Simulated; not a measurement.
# ZnWO6Sr2, PBE: a self-consistent calculation at fixed positions

Program: an electronic-structure code (development build), plane waves with its own PAW datasets. The cell is a slab in vacuum. It was generated, and needn't be a real material.

## Input

Lengths are in Å, energies in eV and positions fractional. Keys for the starting density, mixing and convergence are left out.

```yaml
crystal:
  lattice:
    - [5.342829, 0.0, 0.0]
    - [2.848927, -4.831888, 0.0]
    - [0.0, 0.0, 18.79026353]
  atoms:
    - { symbol: Zn, position: [0.623584, 0.650836, 0.47058671] }
    - { symbol: W, position: [0.278431, 0.299311, 0.59164049] }
    - { symbol: O, position: [0.356888, 0.747039, 0.41955489] }
    - { symbol: O, position: [0.73392, 0.361337, 0.41772802] }
    - { symbol: O, position: [0.887925, 0.508576, 0.52439725] }
    - { symbol: O, position: [0.440201, 0.985376, 0.51984725] }
    - { symbol: O, position: [0.467951, 0.492496, 0.52881116] }
    - { symbol: O, position: [0.777573, 0.80284, 0.41958928] }
    - { symbol: Sr, position: [0.286846, 0.284896, 0.40835952] }
    - { symbol: Sr, position: [0.934115, 0.98838, 0.52967814] }
kpoints:
  mp_grid: { grid: [4, 4, 1], shift: [0.0, 0.5, 0.0] }
magnetization:
  spin_polarized: false
scf:
  occupations: { method: fermi_dirac }
hamiltonian:
  pseudopotentials: { kind: paw }
  xc: pbe
basis:
  ecutwfc: 420
efield:
  axis: 3
  dipole_correction: true
  amplitude: -0.203
```

## Result

- Free energy: -24184.8336 eV per cell, -2418.4834 eV per atom (its zero depends on the PAW datasets)
- Energy extrapolated to zero smearing: -24184.6546 eV per cell
- Valence electrons: 82
- k-points at the start of the run: 8
- Spin: not polarised

Electrons near each atom are the smooth valence density's integral over a sphere (radii in Å: Zn 1.40, W 1.40, O 0.95, Sr 1.40). The spheres may overlap, only waves up to 11 Å⁻¹ are summed, and the values aren't ionic charges.

| Atom | Electrons |
|---|---|
| Zn 1 | 15.81 |
| W 2 | 12.10 |
| O 3 | 5.69 |
| O 4 | 5.58 |
| O 5 | 5.77 |
| O 6 | 5.66 |
| O 7 | 5.58 |
| O 8 | 5.60 |
| Sr 9 | 7.99 |
| Sr 10 | 8.06 |

Long-wave Fourier components of the smooth valence density, as its integral over the cell times exp(-iG·r), in electrons:

| h k l | d, Å | Re | Im |
|---|---|---|---|
| 0 0 1 | 18.790 | -74.2 | -4.20 |
| 0 0 2 | 9.395 | 53.9 | 7.14 |
| 0 0 3 | 6.263 | -28.8 | -7.55 |
| 0 1 0 | 4.832 | -10.8 | -1.06 |
| 1 1 0 | 4.748 | -10.6 | -6.88 |
| 0 0 4 | 4.698 | 6.82 | 4.84 |
| 0 1 1 | 4.680 | 16.0 | 0.41 |
| 0 1 -1 | 4.680 | 3.44 | -1.94 |
| 1 1 1 | 4.603 | 3.99 | 4.89 |
| 1 1 -1 | 4.603 | 13.2 | 10.1 |
| 1 0 0 | 4.602 | -13.4 | 0.20 |
| 1 0 1 | 4.470 | 18.0 | 0.80 |
| 1 0 -1 | 4.470 | 6.47 | -4.47 |
| 0 1 2 | 4.297 | -17.5 | 2.96 |

This state isn't known to be the ground state.
